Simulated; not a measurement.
# Zn8S8, a composed functional: a self-consistent calculation at fixed positions

Program: an electronic-structure code (development build), plane waves with its own PAW datasets. The cell is a known structure type with other elements put in, at an estimated volume. It was generated, and needn't be a real material.

## Input

Lengths are in Å, energies in eV and positions fractional. Keys for the starting density, mixing and convergence are left out.

```yaml
crystal:
  lattice:
    - [6.394243, 0.0, 0.0]
    - [0.0, 6.394243, 0.0]
    - [0.0, 0.0, 6.575259]
  atoms:
    - { symbol: Zn, position: [0.0, 0.0, 0.25] }
    - { symbol: Zn, position: [0.0, 0.0, 0.75] }
    - { symbol: Zn, position: [0.5, 0.0, 0.0] }
    - { symbol: Zn, position: [0.0, 0.5, 0.5] }
    - { symbol: Zn, position: [0.25713, 0.46779, 0.0] }
    - { symbol: Zn, position: [0.53221, 0.25713, 0.5] }
    - { symbol: Zn, position: [0.74287, 0.53221, 0.0] }
    - { symbol: Zn, position: [0.46779, 0.74287, 0.5] }
    - { symbol: S, position: [0.30754, 0.19361, 0.22904] }
    - { symbol: S, position: [0.80639, 0.30754, 0.72904] }
    - { symbol: S, position: [0.69246, 0.80639, 0.22904] }
    - { symbol: S, position: [0.19361, 0.69246, 0.72904] }
    - { symbol: S, position: [0.69246, 0.80639, 0.77096] }
    - { symbol: S, position: [0.19361, 0.69246, 0.27096] }
    - { symbol: S, position: [0.30754, 0.19361, 0.77096] }
    - { symbol: S, position: [0.80639, 0.30754, 0.27096] }
kpoints:
  mp_grid: { grid: [3, 3, 3], shift: [0.0, 0.0, 0.5] }
magnetization:
  spin_polarized: false
scf:
  occupations: { method: methfessel_paxton, width: 0.0315 }
  lower_state_search: "off"
hamiltonian:
  pseudopotentials: { kind: paw }
  xc: { exchange: r2scan, correlation: pbe }
basis:
  ecutwfc: 500
```

## Result

- Free energy: -33854.2987 eV per cell, -2115.8937 eV per atom (its zero depends on the PAW datasets)
- Energy extrapolated to zero smearing: -33854.2987 eV per cell
- Valence electrons: 144
- k-points at the start of the run: 6
- Spin: not polarised

Electrons near each atom are the smooth valence density's integral over a sphere (radii in Å: Zn 1.40, S 1.32). The spheres may overlap, only waves up to 11 Å⁻¹ are summed, and the values aren't ionic charges.

| Atom | Electrons |
|---|---|
| Zn 1 | 11.47 |
| Zn 2 | 11.47 |
| Zn 3 | 11.52 |
| Zn 4 | 11.52 |
| Zn 5 | 11.44 |
| Zn 6 | 11.44 |
| Zn 7 | 11.44 |
| Zn 8 | 11.44 |
| S 9 | 5.59 |
| S 10 | 5.59 |
| S 11 | 5.59 |
| S 12 | 5.59 |
| S 13 | 5.59 |
| S 14 | 5.59 |
| S 15 | 5.59 |
| S 16 | 5.59 |

Long-wave Fourier components of the smooth valence density, as its integral over the cell times exp(-iG·r), in electrons:

| h k l | d, Å | Re | Im |
|---|---|---|---|
| 0 1 0 | 6.394 | -0.68 | 0.00 |
| 1 0 0 | 6.394 | -0.68 | 0.00 |
| 0 1 1 | 4.584 | 2.98 | 0.00 |
| 0 1 -1 | 4.584 | 2.98 | 0.00 |
| 1 0 1 | 4.584 | -2.98 | 0.00 |
| 1 0 -1 | 4.584 | -2.98 | 0.00 |
| 1 1 0 | 4.521 | -2.62 | 0.00 |
| 1 -1 0 | 4.521 | -2.62 | 0.00 |
| 1 1 1 | 3.726 | -10.8 | 0.00 |
| 1 1 -1 | 3.726 | -10.8 | 0.00 |
| 1 -1 1 | 3.726 | 10.8 | 0.00 |
| 1 -1 -1 | 3.726 | 10.8 | 0.00 |
| 0 0 2 | 3.288 | 10.7 | 0.00 |
| 0 2 0 | 3.197 | 15.1 | 0.00 |

This state isn't known to be the ground state.
